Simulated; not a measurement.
# Sb4Pd2La2, PBE: a self-consistent calculation at fixed positions

Program: an electronic-structure code (development build), plane waves with its own PAW datasets. The cell is a slab in vacuum. It was generated, and needn't be a real material.

## Input

Lengths are in Å, energies in eV and positions fractional. Keys for the starting density, mixing and convergence are left out.

```yaml
crystal:
  lattice:
    - [4.591555, 0.0, 0.0]
    - [-0.00427, 9.999294, 0.0]
    - [0.0, 0.0, 19.54476241]
  atoms:
    - { symbol: Sb, position: [0.285176, 0.501412, 0.54855489] }
    - { symbol: Sb, position: [0.753442, 0.4794, 0.43554616] }
    - { symbol: Pd, position: [0.241367, 0.953185, 0.54977305] }
    - { symbol: Pd, position: [0.664332, 0.014245, 0.43868628] }
    - { symbol: La, position: [0.25744, 0.230261, 0.43780395] }
    - { symbol: La, position: [0.742956, 0.738212, 0.56510088] }
    - { symbol: Sb, position: [0.275722, 0.618338, 0.43489912] }
    - { symbol: Sb, position: [0.736565, 0.358595, 0.54182665] }
kpoints:
  mp_grid: { grid: [4, 2, 1], shift: [0.0, 0.5, 0.0] }
magnetization:
  spin_polarized: false
scf:
  occupations: { method: fermi_dirac }
  lower_state_search: "off"
hamiltonian:
  pseudopotentials: { kind: paw }
  xc: pbe
efield:
  axis: 3
  dipole_correction: true
basis:
  ecutwfc: 420
```

## Result

- Free energy: -52378.8696 eV per cell, -6547.3587 eV per atom (its zero depends on the PAW datasets)
- Energy extrapolated to zero smearing: -52378.8065 eV per cell
- Valence electrons: 118
- k-points at the start of the run: 4
- Spin: not polarised

Electrons near each atom are the smooth valence density's integral over a sphere (radii in Å: Sb 1.40, Pd 1.40, La 1.40). The spheres may overlap, only waves up to 11 Å⁻¹ are summed, and the values aren't ionic charges.

| Atom | Electrons |
|---|---|
| Sb 1 | 13.49 |
| Sb 2 | 13.53 |
| Pd 3 | 17.04 |
| Pd 4 | 17.05 |
| La 5 | 8.20 |
| La 6 | 8.14 |
| Sb 7 | 13.36 |
| Sb 8 | 13.50 |

Long-wave Fourier components of the smooth valence density, as the integral over the cell of the density times exp(-iG·r), in electrons:

| h k l | d, Å | Re | Im |
|---|---|---|---|
| 0 0 1 | 19.545 | -109 | -4.46 |
| 0 1 0 | 9.999 | -13.1 | 0.39 |
| 0 0 2 | 9.772 | 83.3 | 7.01 |
| 0 1 1 | 8.902 | 8.48 | 1.04 |
| 0 1 -1 | 8.902 | 15.5 | -0.93 |
| 0 1 2 | 6.989 | -3.29 | -2.69 |
| 0 1 -2 | 6.989 | -14.8 | 0.23 |
| 0 0 3 | 6.515 | -48.9 | -6.52 |
| 0 1 3 | 5.459 | -0.93 | 3.84 |
| 0 1 -3 | 5.459 | 11.3 | 1.54 |
| 0 2 0 | 5.000 | 36.2 | 5.68 |
| 0 0 4 | 4.886 | 13.7 | 3.01 |
| 0 2 1 | 4.844 | -44.1 | -9.83 |
| 0 2 -1 | 4.844 | -23.5 | -2.11 |

This state isn't known to be the ground state.
